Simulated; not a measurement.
# Na2Sc2O4, a composed functional: a self-consistent calculation at fixed positions

Program: an electronic-structure code (development build), plane waves with its own PAW datasets. The cell is a known structure type with other elements put in, at an estimated volume, with no exact symmetry. It was generated, and needn't be a real material.

## Input

Lengths are in Å, energies in eV and positions fractional. Keys for the starting density, mixing and convergence are left out.

```yaml
crystal:
  lattice:
    - [4.46880652, 2.63076328, -0.16161657]
    - [-1.53643399, 2.71187775, -0.0386964]
    - [-0.08186414, -1.93172037, 5.37758809]
  atoms:
    - { symbol: Na, position: [0.243599, 0.735638, 0.482769] }
    - { symbol: Na, position: [0.72071, 0.372147, 0.480586] }
    - { symbol: Sc, position: [0.994069, 0.037864, 0.971702] }
    - { symbol: Sc, position: [0.491359, 0.524743, 0.072413] }
    - { symbol: O, position: [0.092023, 0.35156, 0.770563] }
    - { symbol: O, position: [0.661095, 0.825402, 0.79103] }
    - { symbol: O, position: [0.361892, 0.095149, 0.228062] }
    - { symbol: O, position: [0.844341, 0.679597, 0.192388] }
kpoints:
  mp_grid: { grid: [4, 6, 4], shift: [0.0, 0.0, 0.0] }
magnetization:
  spin_polarized: false
scf:
  occupations: { method: fermi_dirac }
  lower_state_search: "off"
hamiltonian:
  pseudopotentials: { kind: paw }
  xc: { exchange: { rpw86: 0.25, rpbe: 0.75 }, correlation: pbe }
basis:
  ecutwfc: 420
```

## Result

- Free energy: -9558.9367 eV per cell, -1194.8671 eV per atom (its zero depends on the PAW datasets)
- Energy extrapolated to zero smearing: -9558.9367 eV per cell
- Valence electrons: 64
- k-points at the start of the run: 52
- Spin: not polarised

Electrons near each atom are the smooth valence density's integral over a sphere (radii in Å: Na 1.40, Sc 1.40, O 0.95). The spheres may overlap, only waves up to 11 Å⁻¹ are summed, and the values aren't ionic charges.

| Atom | Electrons |
|---|---|
| Na 1 | 8.59 |
| Na 2 | 8.93 |
| Sc 3 | 10.81 |
| Sc 4 | 10.63 |
| O 5 | 5.78 |
| O 6 | 5.77 |
| O 7 | 5.88 |
| O 8 | 5.82 |

Long-wave Fourier components of the smooth valence density, as the integral over the cell of the density times exp(-iG·r), in electrons:

| h k l | d, Å | Re | Im |
|---|---|---|---|
| 0 0 1 | 5.323 | 5.82 | -3.81 |
| 1 0 0 | 5.063 | 0.15 | 1.85 |
| 1 0 -1 | 4.147 | 3.71 | -5.44 |
| 1 0 1 | 3.324 | 0.60 | 8.12 |
| 0 1 -1 | 3.010 | 3.80 | -2.64 |
| 0 1 0 | 2.971 | -4.09 | 3.26 |
| 1 1 -1 | 2.674 | -5.38 | 3.66 |
| 0 0 2 | 2.661 | 6.26 | -0.47 |
| 1 -1 0 | 2.620 | 4.62 | -2.11 |
| 1 0 -2 | 2.601 | 0.63 | -5.79 |
| 2 0 0 | 2.531 | -3.46 | -1.31 |
| 1 -1 1 | 2.509 | 5.91 | 6.72 |
| 1 1 0 | 2.508 | 6.37 | -6.40 |
| 2 0 -1 | 2.508 | 6.71 | 2.15 |

This state isn't known to be the ground state.
